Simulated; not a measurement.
# S7BiGa2In, PBE: a self-consistent calculation at fixed positions

Program: an electronic-structure code (development build), plane waves with its own PAW datasets. The cell is a known structure type with other elements put in, then strained and with its atoms displaced. It was generated, and needn't be a real material.

## Input

Lengths are in Å, energies in eV and positions fractional. Keys for the starting density, mixing and convergence are left out.

```yaml
crystal:
  lattice:
    - [4.292581, 4.863796, -0.005299]
    - [4.292771, -4.863963, 0.00246]
    - [0.961222, 0.004837, -6.093718]
  atoms:
    - { symbol: S, position: [0.69097, 0.654724, 0.279747] }
    - { symbol: S, position: [0.364558, 0.29636, 0.715439] }
    - { symbol: S, position: [0.876435, 0.519774, 0.817378] }
    - { symbol: S, position: [0.495794, 0.108587, 0.169867] }
    - { symbol: Bi, position: [0.931615, 0.078478, 0.494149] }
    - { symbol: Ga, position: [0.928391, 0.639104, 0.09747] }
    - { symbol: Ga, position: [0.368958, 0.044191, 0.927786] }
    - { symbol: In, position: [0.484784, 0.515066, 0.987674] }
    - { symbol: S, position: [0.06231, 0.951918, 0.981233] }
    - { symbol: S, position: [0.154052, 0.506718, 0.248488] }
    - { symbol: S, position: [0.471746, 0.808295, 0.755302] }
kpoints:
  mp_grid: { grid: [3, 3, 3], shift: [0.5, 0.5, 0.0] }
magnetization:
  spin_polarized: false
scf:
  occupations: { method: fermi_dirac }
  lower_state_search: "off"
hamiltonian:
  pseudopotentials: { kind: paw }
  xc: pbe
basis:
  ecutwfc: 420
```

## Result

- Free energy: -31868.2275 eV per cell, -2897.1116 eV per atom (its zero depends on the PAW datasets)
- Energy extrapolated to zero smearing: -31868.0895 eV per cell
- Valence electrons: 96
- k-points at the start of the run: 14
- Spin: not polarised

Electrons near each atom are the smooth valence density's integral over a sphere (radii in Å: S 1.32, Bi 1.40, Ga 1.40, In 1.40). The spheres may overlap, only waves up to 11 Å⁻¹ are summed, and the values aren't ionic charges.

| Atom | Electrons |
|---|---|
| S 1 | 5.72 |
| S 2 | 5.51 |
| S 3 | 5.41 |
| S 4 | 5.64 |
| Bi 5 | 12.37 |
| Ga 6 | 13.92 |
| Ga 7 | 14.06 |
| In 8 | 11.73 |
| S 9 | 5.64 |
| S 10 | 5.43 |
| S 11 | 5.51 |

Long-wave Fourier components of the smooth valence density, as its integral over the cell times exp(-iG·r), in electrons:

| h k l | d, Å | Re | Im |
|---|---|---|---|
| 0 1 0 | 6.393 | -0.23 | 4.11 |
| 1 0 0 | 6.391 | -1.29 | -2.02 |
| 0 0 1 | 6.093 | 26.2 | -0.44 |
| 1 -1 0 | 4.864 | 9.65 | -14.3 |
| 1 0 1 | 4.698 | -6.39 | -20.1 |
| 0 1 1 | 4.693 | -4.61 | 18.8 |
| 1 1 0 | 4.240 | -8.60 | -2.59 |
| 0 1 -1 | 4.174 | -16.6 | 2.28 |
| 1 0 -1 | 4.170 | -21.4 | 1.67 |
| 1 -1 1 | 3.804 | -4.38 | -25.4 |
| 1 -1 -1 | 3.798 | -3.74 | -26.6 |
| 1 1 1 | 3.767 | -4.89 | 2.48 |
| 1 1 -1 | 3.251 | -21.3 | -4.17 |
| 0 2 0 | 3.197 | 21.6 | -23.9 |

This state isn't known to be the ground state.
